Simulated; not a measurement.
# Co4N2, r2SCAN: a self-consistent calculation at fixed positions

Program: an electronic-structure code (development build), plane waves with its own PAW datasets. The cell is disordered. It was generated, and needn't be a real material.

## Input

Lengths are in Å, energies in eV and positions fractional. Keys for the starting density, mixing and convergence are left out.

```yaml
crystal:
  lattice:
    - [4.48763, -0.472292, -0.647424]
    - [-0.480745, 3.911113, -1.002793]
    - [-0.958696, -0.851496, 4.087342]
  atoms:
    - { symbol: Co, position: [0.979665, 0.896931, 0.183505] }
    - { symbol: Co, position: [0.746121, 0.25432, 0.63715] }
    - { symbol: Co, position: [0.46945, 0.201524, 0.018403] }
    - { symbol: Co, position: [0.286513, 0.577258, 0.46375] }
    - { symbol: "N", position: [0.824025, 0.707182, 0.504214] }
    - { symbol: "N", position: [0.269085, 0.612672, 0.988937] }
kpoints:
  mp_grid: { grid: [5, 5, 5], shift: [0.0, 0.0, 0.5] }
magnetization:
  spin_polarized: false
scf:
  occupations: { method: fermi_dirac }
  lower_state_search: "off"
hamiltonian:
  pseudopotentials: { kind: paw }
  xc: r2scan
basis:
  ecutwfc: 500
```

## Result

- Free energy: -21289.1371 eV per cell, -3548.1895 eV per atom (its zero depends on the PAW datasets)
- Energy extrapolated to zero smearing: -21288.9454 eV per cell
- Valence electrons: 78
- k-points at the start of the run: 63
- Spin: not polarised

Electrons near each atom are the smooth valence density's integral over a sphere (radii in Å: Co 1.39, N 1.02). The spheres may overlap, only waves up to 11 Å⁻¹ are summed, and the values aren't ionic charges.

| Atom | Electrons |
|---|---|
| Co 1 | 16.69 |
| Co 2 | 16.70 |
| Co 3 | 16.79 |
| Co 4 | 16.74 |
| N 5 | 4.66 |
| N 6 | 4.68 |

Long-wave Fourier components of the smooth valence density, as the integral over the cell of the density times exp(-iG·r), in electrons:

| h k l | d, Å | Re | Im |
|---|---|---|---|
| 1 0 0 | 3.999 | -2.14 | -0.92 |
| 1 0 -1 | 3.547 | 5.17 | 5.52 |
| 0 0 1 | 3.502 | -3.06 | -6.36 |
| 0 1 -1 | 3.476 | 1.06 | 0.12 |
| 0 1 0 | 3.470 | -1.27 | -6.01 |
| 1 -1 0 | 3.279 | -5.85 | -7.00 |
| 1 1 -1 | 2.739 | -23.1 | 6.31 |
| 1 -1 1 | 2.521 | 5.65 | -36.6 |
| 1 -1 -1 | 2.283 | 12.3 | -2.77 |
| 1 1 0 | 2.246 | 19.3 | 26.6 |
| 2 0 -1 | 2.222 | 24.5 | 15.7 |
| 1 0 1 | 2.189 | -13.9 | -10.5 |
| 2 -1 0 | 2.094 | 23.1 | -1.83 |
| 1 1 -2 | 2.078 | -9.10 | 23.1 |

This state isn't known to be the ground state. Spin polarisation was switched off, and a magnetic state may lie much lower.
